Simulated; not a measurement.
# Cr3Cl8, PBE: a self-consistent calculation at fixed positions

Program: an electronic-structure code (development build), plane waves with its own PAW datasets. The cell is a crystal's, with a point defect. It was generated, and needn't be a real material.

## Input

Lengths are in Å, energies in eV and positions fractional. Keys for the starting density, mixing and convergence are left out.

```yaml
crystal:
  lattice:
    - [6.534219, 0.093746, 0.147342]
    - [0.084345, 5.994122, 0.049923]
    - [0.154886, 0.058328, 7.021748]
  atoms:
    - { symbol: Cr, position: [0.023008, 0.017976, 0.025873] }
    - { symbol: Cr, position: [0.985508, 0.014825, 0.502166] }
    - { symbol: Cr, position: [0.477968, 0.499729, 0.266849] }
    - { symbol: Cl, position: [0.359603, 0.263467, 0.011094] }
    - { symbol: Cl, position: [0.351801, 0.255501, 0.502608] }
    - { symbol: Cl, position: [0.649763, 0.743318, 0.021689] }
    - { symbol: Cl, position: [0.625615, 0.755138, 0.526799] }
    - { symbol: Cl, position: [0.874893, 0.256397, 0.253632] }
    - { symbol: Cl, position: [0.860817, 0.256835, 0.732979] }
    - { symbol: Cl, position: [0.115442, 0.79356, 0.273674] }
    - { symbol: Cl, position: [0.113009, 0.760702, 0.728769] }
kpoints:
  mp_grid: { grid: [3, 3, 3], shift: [0.0, 0.0, 0.0] }
magnetization:
  spin_polarized: false
scf:
  occupations: { method: fermi_dirac }
  lower_state_search: "off"
hamiltonian:
  pseudopotentials: { kind: paw }
  xc: pbe
basis:
  ecutwfc: 420
```

## Result

- Free energy: -18772.9757 eV per cell, -1706.6342 eV per atom (its zero depends on the PAW datasets)
- Energy extrapolated to zero smearing: -18772.5317 eV per cell
- Valence electrons: 98
- k-points at the start of the run: 14
- Spin: not polarised

Electrons near each atom are the smooth valence density's integral over a sphere (radii in Å: Cr 1.40, Cl 1.28). The spheres may overlap, only waves up to 11 Å⁻¹ are summed, and the values aren't ionic charges.

| Atom | Electrons |
|---|---|
| Cr 1 | 12.94 |
| Cr 2 | 13.24 |
| Cr 3 | 12.81 |
| Cl 4 | 6.12 |
| Cl 5 | 6.14 |
| Cl 6 | 6.11 |
| Cl 7 | 6.08 |
| Cl 8 | 6.22 |
| Cl 9 | 6.16 |
| Cl 10 | 6.29 |
| Cl 11 | 6.16 |

Long-wave Fourier components of the smooth valence density, as its integral over the cell times exp(-iG·r), in electrons:

| h k l | d, Å | Re | Im |
|---|---|---|---|
| 0 0 1 | 7.016 | -4.03 | -14.5 |
| 1 0 0 | 6.527 | 14.2 | -1.69 |
| 0 1 0 | 5.992 | 12.9 | -2.69 |
| 1 0 1 | 4.888 | -2.72 | 8.04 |
| 1 0 -1 | 4.677 | 2.23 | -10.6 |
| 0 1 1 | 4.592 | -0.79 | 7.58 |
| 0 1 -1 | 4.521 | 1.04 | -9.37 |
| 1 1 0 | 4.477 | 32.7 | -2.08 |
| 1 -1 0 | 4.354 | 36.3 | 1.92 |
| 1 1 1 | 3.848 | -2.71 | -14.6 |
| 1 -1 1 | 3.730 | 1.56 | -15.5 |
| 1 1 -1 | 3.704 | -3.18 | 9.21 |
| 1 -1 -1 | 3.670 | -0.22 | 10.6 |
| 0 0 2 | 3.508 | 9.80 | -5.31 |

This state isn't known to be the ground state.
